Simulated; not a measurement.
# PdC2, r2SCAN: a self-consistent calculation at fixed positions

Program: an electronic-structure code (development build), plane waves with its own PAW datasets. The system is an isolated atom, molecule or cluster in a periodic box.

## Input

Lengths are in Å, energies in eV and positions fractional. Keys for the starting density, mixing and convergence are left out.

```yaml
crystal:
  lattice:
    - [9.443974, 0.0, 0.0]
    - [0.0, 8.056783, 0.0]
    - [0.0, 0.0, 9.632096]
  atoms:
    - { symbol: Pd, position: [0.616214528, 0.44986445, 0.376289873] }
    - { symbol: C, position: [0.471901175, 0.525252478, 0.516506788] }
    - { symbol: C, position: [0.383785472, 0.55013555, 0.623710127] }
kpoints:
  mp_grid: { grid: [1, 1, 1], shift: [0.0, 0.0, 0.0] }
magnetization:
  spin_polarized: false
scf:
  occupations: { method: fermi_dirac, width: 0.0325 }
  lower_state_search: "off"
hamiltonian:
  pseudopotentials: { kind: paw }
  xc: r2scan
total_charge: 1
basis:
  ecutwfc: 500
```

## Result

- Free energy: -7472.4519 eV per cell, -2490.8173 eV per atom (its zero depends on the PAW datasets)
- Energy extrapolated to zero smearing: -7472.4153 eV per cell
- Valence electrons: 25
- k-points at the start of the run: 1
- Spin: not polarised

Electrons near each atom are the smooth valence density's integral over a sphere (radii in Å: Pd 1.40, C 1.06). The spheres may overlap, only waves up to 11 Å⁻¹ are summed, and the values aren't ionic charges.

| Atom | Electrons |
|---|---|
| Pd 1 | 16.79 |
| C 2 | 3.86 |
| C 3 | 3.57 |

Long-wave Fourier components of the smooth valence density, as its integral over the cell times exp(-iG·r), in electrons:

| h k l | d, Å | Re | Im |
|---|---|---|---|
| 0 0 1 | 9.632 | -18.2 | -8.55 |
| 1 0 0 | 9.444 | -18.7 | 7.82 |
| 0 1 0 | 8.057 | -22.4 | -3.30 |
| 1 0 1 | 6.743 | 22.7 | 0.84 |
| 1 0 -1 | 6.743 | 4.83 | -11.4 |
| 0 1 1 | 6.180 | 12.2 | 9.92 |
| 0 1 -1 | 6.180 | 20.4 | -5.61 |
| 1 1 0 | 6.129 | 20.8 | -4.83 |
| 1 -1 0 | 6.129 | 12.9 | -9.39 |
| 1 1 1 | 5.171 | -20.2 | -3.88 |
| 1 1 -1 | 5.171 | -10.1 | 10.6 |
| 1 -1 1 | 5.171 | -20.7 | 2.36 |
| 1 -1 -1 | 5.171 | 1.33 | 10.1 |
| 0 0 2 | 4.816 | 3.56 | 11.0 |

This state isn't known to be the ground state.
